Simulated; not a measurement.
# CrKP2S7, a composed functional: a self-consistent calculation at fixed positions

Program: an electronic-structure code (development build), plane waves with its own PAW datasets. The cell is strained, with displaced atoms. It was generated, and needn't be a real material.

## Input

Lengths are in Å, energies in eV and positions fractional. Keys for the starting density, mixing and convergence are left out.

```yaml
crystal:
  lattice:
    - [4.155844, 4.682837, -0.068836]
    - [4.248384, -4.765044, -0.007221]
    - [0.919868, 0.031687, -6.105341]
  atoms:
    - { symbol: Cr, position: [0.498708, 0.500313, 0.999191] }
    - { symbol: K, position: [0.097945, 0.90132, 0.494126] }
    - { symbol: P, position: [0.053281, 0.352078, 0.919496] }
    - { symbol: P, position: [0.64459, 0.953221, 0.073952] }
    - { symbol: S, position: [0.812637, 0.464754, 0.764069] }
    - { symbol: S, position: [0.531071, 0.181497, 0.237846] }
    - { symbol: S, position: [0.513324, 0.852549, 0.824371] }
    - { symbol: S, position: [0.140805, 0.486853, 0.185602] }
    - { symbol: S, position: [0.304215, 0.365643, 0.71933] }
    - { symbol: S, position: [0.631258, 0.688186, 0.27933] }
    - { symbol: S, position: [0.977131, 0.012637, 0.000291] }
kpoints:
  mp_grid: { grid: [3, 3, 3], shift: [0.0, 0.0, 0.0] }
magnetization:
  spin_polarized: false
scf:
  occupations: { method: gaussian, width: 0.0296 }
  lower_state_search: "off"
hamiltonian:
  pseudopotentials: { kind: paw }
  xc: { exchange: r2scan, correlation: pbesol }
basis:
  ecutwfc: 500
```

## Result

- Free energy: -12820.9828 eV per cell, -1165.5439 eV per atom (its zero depends on the PAW datasets)
- Energy extrapolated to zero smearing: -12820.9782 eV per cell
- Valence electrons: 75
- k-points at the start of the run: 14
- Spin: not polarised

Electrons near each atom are the smooth valence density's integral over a sphere (radii in Å: Cr 1.40, K 1.40, P 1.39, S 1.32). The spheres may overlap, only waves up to 11 Å⁻¹ are summed, and the values aren't ionic charges.

| Atom | Electrons |
|---|---|
| Cr 1 | 13.50 |
| K 2 | 7.81 |
| P 3 | 5.82 |
| P 4 | 5.88 |
| S 5 | 5.52 |
| S 6 | 5.54 |
| S 7 | 5.61 |
| S 8 | 5.51 |
| S 9 | 5.73 |
| S 10 | 5.57 |
| S 11 | 5.60 |

Long-wave Fourier components of the smooth valence density, as its integral over the cell times exp(-iG·r), in electrons:

| h k l | d, Å | Re | Im |
|---|---|---|---|
| 0 1 0 | 6.301 | -10.0 | 0.90 |
| 1 0 0 | 6.169 | -10.0 | -0.89 |
| 0 0 1 | 6.096 | 19.6 | -0.25 |
| 1 -1 0 | 4.723 | 14.1 | 3.86 |
| 0 1 1 | 4.647 | -9.26 | -7.99 |
| 1 0 1 | 4.639 | -10.2 | 8.02 |
| 0 1 -1 | 4.157 | -13.6 | -1.18 |
| 1 1 0 | 4.149 | 6.10 | 0.10 |
| 1 0 -1 | 4.086 | -13.6 | 2.02 |
| 1 -1 1 | 3.758 | 7.09 | 12.2 |
| 1 1 1 | 3.714 | 9.68 | -0.01 |
| 1 -1 -1 | 3.710 | 7.86 | 11.7 |
| 1 1 -1 | 3.203 | -1.90 | 0.20 |
| 0 2 0 | 3.151 | 15.4 | 10.3 |

This state isn't known to be the ground state.
